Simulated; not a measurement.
# SnLa, a composed functional: a self-consistent calculation at fixed positions

Program: an electronic-structure code (development build), plane waves with its own PAW datasets. The cell is a known structure type with other elements put in, then strained and with its atoms displaced. It was generated, and needn't be a real material.

## Input

Lengths are in Å, energies in eV and positions fractional. Keys for the starting density, mixing and convergence are left out.

```yaml
crystal:
  lattice:
    - [3.933073, 0.029419, 0.084225]
    - [0.029419, 3.760063, -0.053016]
    - [0.084225, -0.053016, 3.783342]
  atoms:
    - { symbol: Sn, position: [0.957375, 0.987893, 0.979926] }
    - { symbol: La, position: [0.54681, 0.509225, 0.402823] }
kpoints:
  mp_grid: { grid: [5, 5, 5], shift: [0.0, 0.5, 0.5] }
magnetization:
  spin_polarized: false
scf:
  occupations: { method: cold, width: 0.0631 }
  lower_state_search: "off"
hamiltonian:
  pseudopotentials: { kind: paw }
  xc: { exchange: r2scan, correlation: pbe }
basis:
  ecutwfc: 500
```

## Result

- Free energy: -12303.0124 eV per cell, -6151.5062 eV per atom (its zero depends on the PAW datasets)
- Energy extrapolated to zero smearing: -12303.0126 eV per cell
- Valence electrons: 25
- k-points at the start of the run: 63
- Spin: not polarised

Electrons near each atom are the smooth valence density's integral over a sphere (radii in Å: Sn 1.40, La 1.40). The spheres may overlap, only waves up to 11 Å⁻¹ are summed, and the values aren't ionic charges.

| Atom | Electrons |
|---|---|
| Sn 1 | 12.45 |
| La 2 | 8.33 |

Long-wave Fourier components of the smooth valence density, as the integral over the cell of the density times exp(-iG·r), in electrons:

| h k l | d, Å | Re | Im |
|---|---|---|---|
| 1 0 0 | 3.930 | 4.10 | 4.40 |
| 0 0 1 | 3.780 | 5.19 | -1.99 |
| 0 1 0 | 3.759 | 4.24 | 1.07 |
| 1 0 1 | 2.786 | 10.4 | 4.02 |
| 1 1 0 | 2.739 | 10.2 | 1.38 |
| 0 1 -1 | 2.704 | 9.93 | -2.36 |
| 1 -1 0 | 2.695 | 10.3 | 0.67 |
| 1 0 -1 | 2.666 | 9.14 | -1.42 |
| 0 1 1 | 2.628 | 9.61 | 3.02 |
| 1 -1 1 | 2.248 | 3.70 | 1.08 |
| 1 1 1 | 2.228 | 3.25 | 2.13 |
| 1 1 -1 | 2.207 | 4.44 | 2.95 |
| 1 -1 -1 | 2.143 | 4.28 | 1.80 |
| 2 0 0 | 1.965 | 5.38 | 1.86 |

This state isn't known to be the ground state.
